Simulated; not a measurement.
# Pd4Be2, PBE: a self-consistent calculation at fixed positions

Program: an electronic-structure code (development build), plane waves with its own PAW datasets. The cell is a slab in vacuum. It was generated, and needn't be a real material.

## Input

Lengths are in Å, energies in eV and positions fractional. Keys for the starting density, mixing and convergence are left out.

```yaml
crystal:
  lattice:
    - [4.533233, 0.0, 0.0]
    - [0.105262, -4.533923, 0.0]
    - [0.0, 0.0, 16.782277]
  atoms:
    - { symbol: Pd, position: [0.282346, 0.073953, 0.025793] }
    - { symbol: Pd, position: [0.272034, 0.515494, 0.146506] }
    - { symbol: Pd, position: [0.762513, 0.002953, 0.157071] }
    - { symbol: Pd, position: [0.838419, 0.55966, 0.030981] }
    - { symbol: Be, position: [0.527513, 0.750168, 0.212638] }
    - { symbol: Be, position: [0.545543, 0.265601, 0.213464] }
kpoints:
  mp_grid: { grid: [4, 4, 1], shift: [0.5, 0.5, 0.0] }
magnetization:
  spin_polarized: false
scf:
  occupations: { method: fermi_dirac }
  lower_state_search: "off"
hamiltonian:
  pseudopotentials: { kind: paw }
  xc: pbe
basis:
  ecutwfc: 420
```

## Result

- Free energy: -28070.6345 eV per cell, -4678.4391 eV per atom (its zero depends on the PAW datasets)
- Energy extrapolated to zero smearing: -28070.5251 eV per cell
- Valence electrons: 76
- k-points at the start of the run: 8
- Spin: not polarised

Electrons near each atom are the smooth valence density's integral over a sphere (radii in Å: Pd 1.40, Be 1.31). The spheres may overlap, only waves up to 11 Å⁻¹ are summed, and the values aren't ionic charges.

| Atom | Electrons |
|---|---|
| Pd 1 | 16.91 |
| Pd 2 | 17.36 |
| Pd 3 | 17.49 |
| Pd 4 | 16.94 |
| Be 5 | 3.27 |
| Be 6 | 3.30 |

Long-wave Fourier components of the smooth valence density, as its integral over the cell times exp(-iG·r), in electrons:

| h k l | d, Å | Re | Im |
|---|---|---|---|
| 0 0 1 | 16.782 | 56.3 | -38.9 |
| 0 0 2 | 8.391 | 17.5 | -45.3 |
| 0 0 3 | 5.594 | -4.93 | -22.6 |
| 0 1 0 | 4.534 | -0.60 | -0.05 |
| 1 0 0 | 4.532 | 1.70 | -1.32 |
| 0 1 1 | 4.377 | -0.34 | -0.48 |
| 0 1 -1 | 4.377 | -2.11 | -0.52 |
| 1 0 1 | 4.375 | 4.65 | -0.83 |
| 1 0 -1 | 4.375 | 2.26 | -4.27 |
| 0 0 4 | 4.196 | 0.64 | 0.75 |
| 0 1 2 | 3.989 | -0.84 | 0.09 |
| 0 1 -2 | 3.989 | -2.89 | -3.03 |
| 1 0 2 | 3.988 | 5.71 | -4.12 |
| 1 0 -2 | 3.988 | 6.05 | -4.17 |

This state isn't known to be the ground state.
